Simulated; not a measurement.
# CsZn4Ca3, a composed functional: a self-consistent calculation at fixed positions

Program: an electronic-structure code (development build), plane waves with its own PAW datasets. The cell is a known structure type with other elements put in, at an estimated volume. It was generated, and needn't be a real material.

## Input

Lengths are in Å, energies in eV and positions fractional. Keys for the starting density, mixing and convergence are left out.

```yaml
crystal:
  lattice:
    - [4.295837, 0.0, 0.0]
    - [0.0, 4.295837, 0.0]
    - [0.0, 0.0, 10.866806]
  atoms:
    - { symbol: Cs, position: [0.0, 0.0, 0.5] }
    - { symbol: Zn, position: [0.0, 0.5, 0.15487] }
    - { symbol: Zn, position: [0.5, 0.0, 0.15487] }
    - { symbol: Zn, position: [0.0, 0.5, 0.84513] }
    - { symbol: Zn, position: [0.5, 0.0, 0.84513] }
    - { symbol: Ca, position: [0.5, 0.5, 0.28373] }
    - { symbol: Ca, position: [0.5, 0.5, 0.71627] }
    - { symbol: Ca, position: [0.0, 0.0, 0.0] }
kpoints:
  mp_grid: { grid: [4, 4, 2], shift: [0.5, 0.5, 0.5] }
magnetization:
  spin_polarized: false
scf:
  occupations: { method: cold, width: 0.0671 }
  lower_state_search: "off"
hamiltonian:
  pseudopotentials: { kind: paw }
  xc: { exchange: rpw86, correlation: none }
basis:
  ecutwfc: 420
```

## Result

- Free energy: -24316.2461 eV per cell, -3039.5308 eV per atom (its zero depends on the PAW datasets)
- Energy extrapolated to zero smearing: -24316.2481 eV per cell
- Valence electrons: 87
- k-points at the start of the run: 3
- Spin: not polarised

Electrons near each atom are the smooth valence density's integral over a sphere (radii in Å: Cs 1.40, Zn 1.40, Ca 1.40). The spheres may overlap, only waves up to 11 Å⁻¹ are summed, and the values aren't ionic charges.

| Atom | Electrons |
|---|---|
| Cs 1 | 6.64 |
| Zn 2 | 11.38 |
| Zn 3 | 11.38 |
| Zn 4 | 11.38 |
| Zn 5 | 11.38 |
| Ca 6 | 8.79 |
| Ca 7 | 8.79 |
| Ca 8 | 8.73 |

Long-wave Fourier components of the smooth valence density, as its integral over the cell times exp(-iG·r), in electrons:

| h k l | d, Å | Re | Im |
|---|---|---|---|
| 0 0 1 | 10.867 | 23.6 | 0.00 |
| 0 0 2 | 5.433 | -16.1 | 0.00 |
| 0 1 0 | 4.296 | -2.18 | 0.00 |
| 1 0 0 | 4.296 | -2.18 | 0.00 |
| 0 1 1 | 3.995 | 5.18 | 0.00 |
| 0 1 -1 | 3.995 | 5.18 | 0.00 |
| 1 0 1 | 3.995 | 5.18 | 0.00 |
| 1 0 -1 | 3.995 | 5.18 | 0.00 |
| 0 0 3 | 3.622 | -26.4 | 0.00 |
| 0 1 2 | 3.370 | 20.9 | 0.00 |
| 0 1 -2 | 3.370 | 20.9 | 0.00 |
| 1 0 2 | 3.370 | 20.9 | 0.00 |
| 1 0 -2 | 3.370 | 20.9 | 0.00 |
| 1 1 0 | 3.038 | -13.8 | 0.00 |

This state isn't known to be the ground state.
